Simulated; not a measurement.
# Te4In4Br4, a composed functional: a self-consistent calculation at fixed positions

Program: an electronic-structure code (development build), plane waves with its own PAW datasets. The cell is strained, with displaced atoms. It was generated, and needn't be a real material.

## Input

Lengths are in Å, energies in eV and positions fractional. Keys for the starting density, mixing and convergence are left out.

```yaml
crystal:
  lattice:
    - [7.395288, -0.015887, 0.001741]
    - [-0.016377, 7.452388, -0.013282]
    - [3.506644, -0.020488, 7.469082]
  atoms:
    - { symbol: Te, position: [0.76931, 0.12474, 0.452262] }
    - { symbol: Te, position: [0.723469, 0.626576, 0.066795] }
    - { symbol: Te, position: [0.219477, 0.876872, 0.555303] }
    - { symbol: Te, position: [0.265096, 0.361163, 0.958773] }
    - { symbol: In, position: [0.864466, 0.289064, 0.130728] }
    - { symbol: In, position: [0.63307, 0.805484, 0.392278] }
    - { symbol: In, position: [0.143998, 0.694687, 0.886119] }
    - { symbol: In, position: [0.359709, 0.201737, 0.614384] }
    - { symbol: Br, position: [0.776246, 0.116248, 0.91329] }
    - { symbol: Br, position: [0.732199, 0.6094, 0.583699] }
    - { symbol: Br, position: [0.237567, 0.895388, 0.07109] }
    - { symbol: Br, position: [0.276315, 0.391401, 0.415956] }
kpoints:
  mp_grid: { grid: [3, 3, 3], shift: [0.0, 0.0, 0.0] }
magnetization:
  spin_polarized: false
scf:
  occupations: { method: gaussian, width: 0.049 }
  lower_state_search: "off"
hamiltonian:
  pseudopotentials: { kind: paw }
  xc: { exchange: rpw86, correlation: lda }
basis:
  ecutwfc: 420
```

## Result

- Free energy: -62607.7053 eV per cell, -5217.3088 eV per atom (its zero depends on the PAW datasets)
- Energy extrapolated to zero smearing: -62607.7053 eV per cell
- Valence electrons: 144
- k-points at the start of the run: 14
- Spin: not polarised

Electrons near each atom are the smooth valence density's integral over a sphere (radii in Å: Te 1.40, In 1.40, Br 1.40). The spheres may overlap, only waves up to 11 Å⁻¹ are summed, and the values aren't ionic charges.

| Atom | Electrons |
|---|---|
| Te 1 | 14.20 |
| Te 2 | 14.14 |
| Te 3 | 14.15 |
| Te 4 | 14.16 |
| In 5 | 11.54 |
| In 6 | 11.55 |
| In 7 | 11.52 |
| In 8 | 11.55 |
| Br 9 | 6.12 |
| Br 10 | 6.12 |
| Br 11 | 6.15 |
| Br 12 | 6.14 |

Long-wave Fourier components of the smooth valence density, as its integral over the cell times exp(-iG·r), in electrons:

| h k l | d, Å | Re | Im |
|---|---|---|---|
| 0 0 1 | 7.468 | -1.13 | -1.51 |
| 0 1 0 | 7.452 | 1.73 | -1.65 |
| 1 0 0 | 6.694 | 0.18 | -0.67 |
| 1 0 1 | 6.560 | 46.1 | -1.80 |
| 0 1 -1 | 5.285 | -28.8 | -2.34 |
| 0 1 1 | 5.266 | -30.3 | 0.94 |
| 1 -1 0 | 4.986 | -0.34 | 1.11 |
| 1 1 0 | 4.974 | -1.53 | -0.81 |
| 1 -1 1 | 4.937 | 19.1 | -0.05 |
| 1 1 1 | 4.911 | -18.8 | -0.39 |
| 1 0 -1 | 4.179 | -12.1 | -2.54 |
| 1 0 2 | 4.082 | -0.10 | -3.56 |
| 0 0 2 | 3.734 | 46.9 | -3.31 |
| 0 2 0 | 3.726 | -27.5 | -1.13 |

This state isn't known to be the ground state.
